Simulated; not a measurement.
# YRu2Si2, PBE: a self-consistent calculation at fixed positions

Program: an electronic-structure code (development build), plane waves with its own PAW datasets. The cell matches entry 1538179 of the Crystallography Open Database, at 1.007 times its volume per atom.

## Input

Lengths are in Å, energies in eV and positions fractional. Keys for the starting density, mixing and convergence are left out.

```yaml
crystal:
  lattice:
    - [0.0, 4.16591, 0.0]
    - [4.16591, 0.0, 0.0]
    - [2.082955, 2.082955, -4.780266]
  atoms:
    - { symbol: "Y", position: [0.0, 0.0, 0.0] }
    - { symbol: Ru, position: [0.75, 0.25, 0.5] }
    - { symbol: Ru, position: [0.25, 0.75, 0.5] }
    - { symbol: Si, position: [0.375, 0.375, 0.25] }
    - { symbol: Si, position: [0.625, 0.625, 0.75] }
kpoints:
  mp_grid: { grid: [5, 5, 4], shift: [0.5, 0.5, 0.0] }
magnetization:
  spin_polarized: false
scf:
  occupations: { method: fermi_dirac }
  lower_state_search: "off"
hamiltonian:
  pseudopotentials: { kind: paw }
  xc: pbe
basis:
  ecutwfc: 420
```

## Result

- Free energy: -16882.1646 eV per cell, -3376.4329 eV per atom (its zero depends on the PAW datasets)
- Energy extrapolated to zero smearing: -16882.1212 eV per cell
- Valence electrons: 51
- k-points at the start of the run: 33
- Spin: not polarised

Electrons near each atom are the smooth valence density's integral over a sphere (radii in Å: Y 1.40, Ru 1.40, Si 1.40). The spheres may overlap, only waves up to 11 Å⁻¹ are summed, and the values aren't ionic charges.

| Atom | Electrons |
|---|---|
| Y 1 | 8.85 |
| Ru 2 | 15.43 |
| Ru 3 | 15.43 |
| Si 4 | 3.96 |
| Si 5 | 3.96 |

Long-wave Fourier components of the smooth valence density, as its integral over the cell times exp(-iG·r), in electrons:

| h k l | d, Å | Re | Im |
|---|---|---|---|
| 0 0 1 | 4.780 | -18.2 | 0.00 |
| 0 1 0 | 3.819 | 4.05 | 0.00 |
| 0 1 1 | 3.819 | 4.05 | 0.00 |
| 1 0 0 | 3.819 | 4.05 | 0.00 |
| 1 0 1 | 3.819 | 4.05 | 0.00 |
| 1 1 1 | 2.946 | -11.9 | 0.00 |
| 1 -1 0 | 2.946 | -11.9 | 0.00 |
| 0 1 2 | 2.531 | 5.03 | 0.00 |
| 0 1 -1 | 2.531 | 5.03 | 0.00 |
| 1 0 2 | 2.531 | 5.03 | 0.00 |
| 1 0 -1 | 2.531 | 5.03 | 0.00 |
| 1 1 0 | 2.508 | 20.1 | 0.00 |
| 1 1 2 | 2.508 | 20.1 | 0.00 |
| 1 -1 1 | 2.508 | 20.1 | 0.00 |

This state isn't known to be the ground state.
